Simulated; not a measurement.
# Sc2As4Cu2, PBE: a self-consistent calculation at fixed positions

Program: an electronic-structure code (development build), plane waves with its own PAW datasets. The cell is a known structure type with other elements put in, then strained and with its atoms displaced. It was generated, and needn't be a real material.

## Input

Lengths are in Å, energies in eV and positions fractional. Keys for the starting density, mixing and convergence are left out.

```yaml
crystal:
  lattice:
    - [3.969756, 0.115604, -0.020039]
    - [0.115604, 3.800958, -0.003135]
    - [-0.050842, -0.007953, 9.793325]
  atoms:
    - { symbol: Sc, position: [0.272538, 0.273841, 0.223473] }
    - { symbol: Sc, position: [0.795732, 0.750688, 0.763156] }
    - { symbol: As, position: [0.749356, 0.234257, 0.998728] }
    - { symbol: As, position: [0.2393, 0.729079, 0.997444] }
    - { symbol: As, position: [0.7557, 0.695426, 0.328804] }
    - { symbol: As, position: [0.253162, 0.273736, 0.657667] }
    - { symbol: Cu, position: [0.758562, 0.306632, 0.501877] }
    - { symbol: Cu, position: [0.220546, 0.726358, 0.493403] }
kpoints:
  mp_grid: { grid: [5, 5, 2], shift: [0.5, 0.5, 0.5] }
magnetization:
  spin_polarized: false
scf:
  occupations: { method: fermi_dirac }
  lower_state_search: "off"
hamiltonian:
  pseudopotentials: { kind: paw }
  xc: pbe
basis:
  ecutwfc: 420
```

## Result

- Free energy: -36951.3006 eV per cell, -4618.9126 eV per atom (its zero depends on the PAW datasets)
- Energy extrapolated to zero smearing: -36951.2570 eV per cell
- Valence electrons: 120
- k-points at the start of the run: 25
- Spin: not polarised

Electrons near each atom are the smooth valence density's integral over a sphere (radii in Å: Sc 1.40, As 1.40, Cu 1.40). The spheres may overlap, only waves up to 11 Å⁻¹ are summed, and the values aren't ionic charges.

| Atom | Electrons |
|---|---|
| Sc 1 | 9.47 |
| Sc 2 | 9.43 |
| As 3 | 14.03 |
| As 4 | 14.03 |
| As 5 | 14.27 |
| As 6 | 14.26 |
| Cu 7 | 18.78 |
| Cu 8 | 18.71 |

Long-wave Fourier components of the smooth valence density, as its integral over the cell times exp(-iG·r), in electrons:

| h k l | d, Å | Re | Im |
|---|---|---|---|
| 0 0 1 | 9.793 | -20.3 | -0.73 |
| 0 0 2 | 4.896 | 30.6 | -0.81 |
| 1 0 0 | 3.964 | 5.89 | 0.03 |
| 0 1 0 | 3.796 | -15.0 | 0.32 |
| 1 0 -1 | 3.688 | -7.75 | -2.53 |
| 1 0 1 | 3.662 | 1.53 | 2.44 |
| 0 1 -1 | 3.541 | 4.80 | -3.42 |
| 0 1 1 | 3.538 | 15.0 | 2.66 |
| 0 0 3 | 3.264 | 7.11 | 1.51 |
| 1 0 -2 | 3.096 | 22.5 | -2.62 |
| 1 0 2 | 3.066 | -16.2 | 0.03 |
| 0 1 -2 | 3.002 | 17.6 | 0.35 |
| 0 1 2 | 2.998 | -26.0 | -2.08 |
| 1 1 0 | 2.827 | 15.2 | 4.09 |

This state isn't known to be the ground state.
